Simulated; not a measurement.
# Y2As2O8, a composed functional: a self-consistent calculation at fixed positions

Program: an electronic-structure code (development build), plane waves with its own PAW datasets. The cell is disordered. It was generated, and needn't be a real material.

## Input

Lengths are in Å, energies in eV and positions fractional. Keys for the starting density, mixing and convergence are left out.

```yaml
crystal:
  lattice:
    - [4.287529, 0.356389, 0.311818]
    - [-0.363961, 6.55222, 0.237823]
    - [-0.260644, 0.374582, 5.823409]
  atoms:
    - { symbol: "Y", position: [0.904595, 0.740012, 0.738448] }
    - { symbol: "Y", position: [0.57199, 0.142382, 0.005837] }
    - { symbol: As, position: [0.061038, 0.060695, 0.355764] }
    - { symbol: As, position: [0.761962, 0.348505, 0.538404] }
    - { symbol: O, position: [0.28439, 0.43395, 0.629675] }
    - { symbol: O, position: [0.630115, 0.529331, 0.103178] }
    - { symbol: O, position: [0.972834, 0.375676, 0.195712] }
    - { symbol: O, position: [0.066483, 0.361955, 0.893594] }
    - { symbol: O, position: [0.473948, 0.606485, 0.379077] }
    - { symbol: O, position: [0.336718, 0.346757, 0.345315] }
    - { symbol: O, position: [0.390364, 0.755665, 0.010598] }
    - { symbol: O, position: [0.146232, 0.163072, 0.688548] }
kpoints:
  mp_grid: { grid: [4, 3, 3], shift: [0.0, 0.0, 0.5] }
magnetization:
  spin_polarized: false
scf:
  occupations: { method: fermi_dirac }
  lower_state_search: "off"
hamiltonian:
  pseudopotentials: { kind: paw }
  xc: { exchange: { slater: 0.44, rpw86: 0.56 }, correlation: pbesol }
basis:
  ecutwfc: 420
```

## Result

- Free energy: -21765.1223 eV per cell, -1813.7602 eV per atom (its zero depends on the PAW datasets)
- Energy extrapolated to zero smearing: -21765.0091 eV per cell
- Valence electrons: 100
- k-points at the start of the run: 19
- Spin: not polarised

Electrons near each atom are the smooth valence density's integral over a sphere (radii in Å: Y 1.40, As 1.40, O 0.95). The spheres may overlap, only waves up to 11 Å⁻¹ are summed, and the values aren't ionic charges.

| Atom | Electrons |
|---|---|
| Y 1 | 8.63 |
| Y 2 | 8.71 |
| As 3 | 14.08 |
| As 4 | 14.10 |
| O 5 | 5.46 |
| O 6 | 5.36 |
| O 7 | 5.47 |
| O 8 | 5.47 |
| O 9 | 5.34 |
| O 10 | 5.49 |
| O 11 | 5.39 |
| O 12 | 5.51 |

Long-wave Fourier components of the smooth valence density, as the integral over the cell of the density times exp(-iG·r), in electrons:

| h k l | d, Å | Re | Im |
|---|---|---|---|
| 0 1 0 | 6.530 | -13.0 | -23.7 |
| 0 0 1 | 5.808 | -9.71 | -3.83 |
| 0 1 1 | 4.577 | -0.94 | 8.45 |
| 1 0 0 | 4.310 | 7.98 | -0.67 |
| 0 1 -1 | 4.136 | 7.25 | 13.2 |
| 1 1 0 | 3.642 | 9.37 | -15.5 |
| 1 -1 0 | 3.554 | 9.90 | 2.56 |
| 1 0 1 | 3.512 | -12.2 | 5.20 |
| 1 0 -1 | 3.412 | -7.35 | -4.86 |
| 0 2 0 | 3.265 | -3.28 | 3.07 |
| 1 1 1 | 3.206 | -23.6 | -8.02 |
| 1 -1 -1 | 3.073 | -16.8 | 9.56 |
| 1 -1 1 | 2.991 | -9.46 | -2.66 |
| 0 2 1 | 2.978 | -9.87 | -19.0 |

This state isn't known to be the ground state.
